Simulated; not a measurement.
# Rh3B2Dy, PBE: a self-consistent calculation at fixed positions

Program: an electronic-structure code (development build), plane waves with its own PAW datasets. The cell is a known structure type with other elements put in, at an estimated volume. It was generated, and needn't be a real material.

## Input

Lengths are in Å, energies in eV and positions fractional. Keys for the starting density, mixing and convergence are left out.

```yaml
crystal:
  lattice:
    - [5.4471976, 0.0, 0.0]
    - [-2.72359829, 4.71741496, 0.0]
    - [0.0, 0.0, 3.12040484]
  atoms:
    - { symbol: Rh, position: [0.5, 0.0, 0.5] }
    - { symbol: Rh, position: [0.5, 0.5, 0.5] }
    - { symbol: Rh, position: [0.0, 0.5, 0.5] }
    - { symbol: B, position: [0.3333, 0.6667, 0.0] }
    - { symbol: B, position: [0.6666, 0.3333, 0.0] }
    - { symbol: Dy, position: [0.0, 0.0, 0.0] }
  symmetry: { detect: false, time_reversal: true }
kpoints:
  mp_grid: { grid: [4, 4, 6], shift: [0.0, 0.0, 0.5] }
magnetization:
  spin_polarized: true
scf:
  occupations: { method: fermi_dirac }
  lower_state_search: "off"
hamiltonian:
  pseudopotentials: { kind: paw }
  xc: pbe
basis:
  ecutwfc: 420
```

## Result

- Free energy: -30130.0602 eV per cell, -5021.6767 eV per atom (its zero depends on the PAW datasets)
- Energy extrapolated to zero smearing: -30129.9545 eV per cell
- Valence electrons: 77
- k-points at the start of the run: 48
- Spin: collinear
- Total spin moment of the cell: about 4.7 μB

Electrons near each atom are the smooth valence density's integral over a sphere (radii in Å: Rh 1.40, B 1.15, Dy 1.40). The spheres may overlap, only waves up to 11 Å⁻¹ are summed, and the values aren't ionic charges. The spin moments are the program's own, from other spheres that don't overlap.

| Atom | Electrons | Spin moment, μB |
|---|---|---|
| Rh 1 | 16.61 | 0.00 |
| Rh 2 | 16.61 | 0.00 |
| Rh 3 | 16.61 | 0.00 |
| B 4 | 2.97 | -0.01 |
| B 5 | 2.97 | -0.01 |
| Dy 6 | 17.86 | 4.70 |

Long-wave Fourier components of the smooth valence density, as its integral over the cell times exp(-iG·r), in electrons:

| h k l | d, Å | Re | Im |
|---|---|---|---|
| 0 1 0 | 4.717 | -0.03 | 0.00 |
| 1 0 0 | 4.717 | -0.03 | 0.00 |
| 1 -1 0 | 4.717 | -0.03 | 0.00 |
| 0 0 1 | 3.120 | -17.3 | 0.00 |
| 1 1 0 | 2.724 | 3.98 | 0.00 |
| 1 -2 0 | 2.724 | 3.98 | 0.00 |
| 2 -1 0 | 2.724 | 3.98 | 0.00 |
| 0 1 1 | 2.603 | 19.6 | 0.00 |
| 0 1 -1 | 2.603 | 19.6 | 0.00 |
| 1 0 1 | 2.603 | 19.6 | 0.00 |
| 1 0 -1 | 2.603 | 19.6 | 0.00 |
| 1 -1 1 | 2.603 | 19.6 | 0.00 |
| 1 -1 -1 | 2.603 | 19.6 | 0.00 |
| 0 2 0 | 2.359 | 34.4 | 0.00 |

This state isn't known to be the ground state. An open f shell has many self-consistent states, and a run often ends in a higher one.
